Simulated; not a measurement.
# Zn2AuCu, r2SCAN: a self-consistent calculation at fixed positions

Program: an electronic-structure code (development build), plane waves with its own PAW datasets. The cell matches entry 1510118 of the Crystallography Open Database, at 1.023 times its volume per atom.

## Input

Lengths are in Å, energies in eV and positions fractional. Keys for the starting density, mixing and convergence are left out.

```yaml
crystal:
  lattice:
    - [0.0, 3.087104, 3.087104]
    - [3.087104, 0.0, 3.087104]
    - [3.087104, 3.087104, 0.0]
  atoms:
    - { symbol: Zn, position: [0.25, 0.25, 0.25] }
    - { symbol: Zn, position: [0.75, 0.75, 0.75] }
    - { symbol: Au, position: [0.0, 0.0, 0.0] }
    - { symbol: Cu, position: [0.5, 0.5, 0.5] }
kpoints:
  mp_grid: { grid: [5, 5, 5], shift: [0.0, 0.0, 0.0] }
magnetization:
  spin_polarized: false
scf:
  occupations: { method: cold, width: 0.0569 }
  lower_state_search: "off"
hamiltonian:
  pseudopotentials: { kind: paw }
  xc: r2scan
basis:
  ecutwfc: 500
```

## Result

- Free energy: -26446.6556 eV per cell, -6611.6639 eV per atom (its zero depends on the PAW datasets)
- Energy extrapolated to zero smearing: -26446.6544 eV per cell
- Valence electrons: 62
- k-points at the start of the run: 10
- Spin: not polarised

Electrons near each atom are the smooth valence density's integral over a sphere (radii in Å: Zn 1.40, Au 1.40, Cu 1.40). The spheres may overlap, only waves up to 11 Å⁻¹ are summed, and the values aren't ionic charges.

| Atom | Electrons |
|---|---|
| Zn 1 | 11.35 |
| Zn 2 | 11.35 |
| Au 3 | 17.94 |
| Cu 4 | 18.42 |

Long-wave Fourier components of the smooth valence density, as its integral over the cell times exp(-iG·r), in electrons:

| h k l | d, Å | Re | Im |
|---|---|---|---|
| 0 0 1 | 3.565 | -2.24 | 0.00 |
| 0 1 0 | 3.565 | -2.24 | 0.00 |
| 1 0 0 | 3.565 | -2.24 | 0.00 |
| 1 1 1 | 3.565 | -2.24 | 0.00 |
| 0 1 1 | 3.087 | 9.65 | 0.00 |
| 1 0 1 | 3.087 | 9.65 | 0.00 |
| 1 1 0 | 3.087 | 9.65 | 0.00 |
| 0 1 -1 | 2.183 | 33.9 | 0.00 |
| 1 0 -1 | 2.183 | 33.9 | 0.00 |
| 1 -1 0 | 2.183 | 33.9 | 0.00 |
| 1 1 2 | 2.183 | 33.9 | 0.00 |
| 1 2 1 | 2.183 | 33.9 | 0.00 |
| 2 1 1 | 2.183 | 33.9 | 0.00 |
| 1 -1 1 | 1.862 | -4.59 | 0.00 |

This state isn't known to be the ground state.
